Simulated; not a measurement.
# H2O2TiC2, r2SCAN +U: a self-consistent calculation at fixed positions

Program: an electronic-structure code (development build), plane waves with its own PAW datasets. The cell is a known structure type with other elements put in, at an estimated volume. It was generated, and needn't be a real material.

## Input

Lengths are in Å, energies in eV and positions fractional. Keys for the starting density, mixing and convergence are left out.

```yaml
crystal:
  lattice:
    - [2.69482057, 0.0, 0.0]
    - [-1.34741028, 2.33378805, 0.0]
    - [0.0, 0.0, 28.64455948]
  atoms:
    - { symbol: H, position: [0.66667, 0.33333, 0.38533] }
    - { symbol: O, position: [0.66667, 0.33333, 0.41826] }
    - { symbol: Ti, position: [0.0, 0.0, 0.45852] }
    - { symbol: O, position: [0.33333, 0.66667, 0.49822] }
    - { symbol: H, position: [0.33333, 0.66667, 0.53125] }
    - { symbol: C, position: [0.33333, 0.66667, 0.61751] }
    - { symbol: C, position: [0.66667, 0.33333, 0.6175] }
kpoints:
  mp_grid: { grid: [8, 8, 1], shift: [0.0, 0.0, 0.0] }
magnetization:
  spin_polarized: true
scf:
  occupations: { method: gaussian, width: 0.1327 }
hamiltonian:
  pseudopotentials: { kind: paw }
  xc: r2scan
  hubbard:
    projectors: all-electron-ortho-atomic
    sites: [{ species: Ti, l: d, u: 7.2, j: 0.57 }]
basis:
  ecutwfc: 500
```

## Result

- Free energy: -4172.3951 eV per cell, -596.0564 eV per atom (its zero depends on the PAW datasets)
- Energy extrapolated to zero smearing: -4172.3886 eV per cell
- Valence electrons: 34
- k-points at the start of the run: 34 (the crystal's symmetry wasn't imposed)
- Spin: collinear
- Total spin moment of the cell: about 1.7 μB

Electrons near each atom are the smooth valence density's integral over a sphere (radii in Å: H 0.66, O 0.95, Ti 1.40, C 1.06). The spheres may overlap, only waves up to 11 Å⁻¹ are summed, and the values aren't ionic charges. The spin moments are the program's own, from other spheres that don't overlap.

| Atom | Electrons | Spin moment, μB |
|---|---|---|
| H 1 | 1.11 | 0.01 |
| O 2 | 6.15 | 0.00 |
| Ti 3 | 12.72 | 1.11 |
| O 4 | 6.16 | 0.00 |
| H 5 | 1.10 | 0.01 |
| C 6 | 4.17 | 0.00 |
| C 7 | 4.16 | 0.00 |

Eigenvalues of the Hubbard occupation matrices (spin up; spin down):

- Ti 3 3d: 0.10 0.17 0.17 0.80 0.94; 0.04 0.06 0.07 0.17 0.17

Long-wave Fourier components of the smooth valence density, as its integral over the cell times exp(-iG·r), in electrons:

| h k l | d, Å | Re | Im |
|---|---|---|---|
| 0 0 1 | 28.645 | -30.3 | -1.17 |
| 0 0 2 | 14.322 | 20.9 | 3.83 |
| 0 0 3 | 9.548 | -9.77 | -8.23 |
| 0 0 4 | 7.161 | 1.23 | 13.0 |
| 0 0 5 | 5.729 | 2.47 | -15.8 |
| 0 0 6 | 4.774 | -1.74 | 15.0 |
| 0 0 7 | 4.092 | -1.12 | -10.7 |
| 0 0 8 | 3.581 | 3.48 | 4.57 |
| 0 0 9 | 3.183 | -3.86 | 0.88 |
| 0 0 10 | 2.865 | 2.32 | -3.77 |
| 0 0 11 | 2.604 | -0.05 | 3.68 |
| 0 0 12 | 2.387 | -1.64 | -1.60 |
| 0 1 0 | 2.334 | 0.22 | 0.01 |
| 1 0 0 | 2.334 | 0.15 | -0.01 |

This state isn't known to be the ground state.
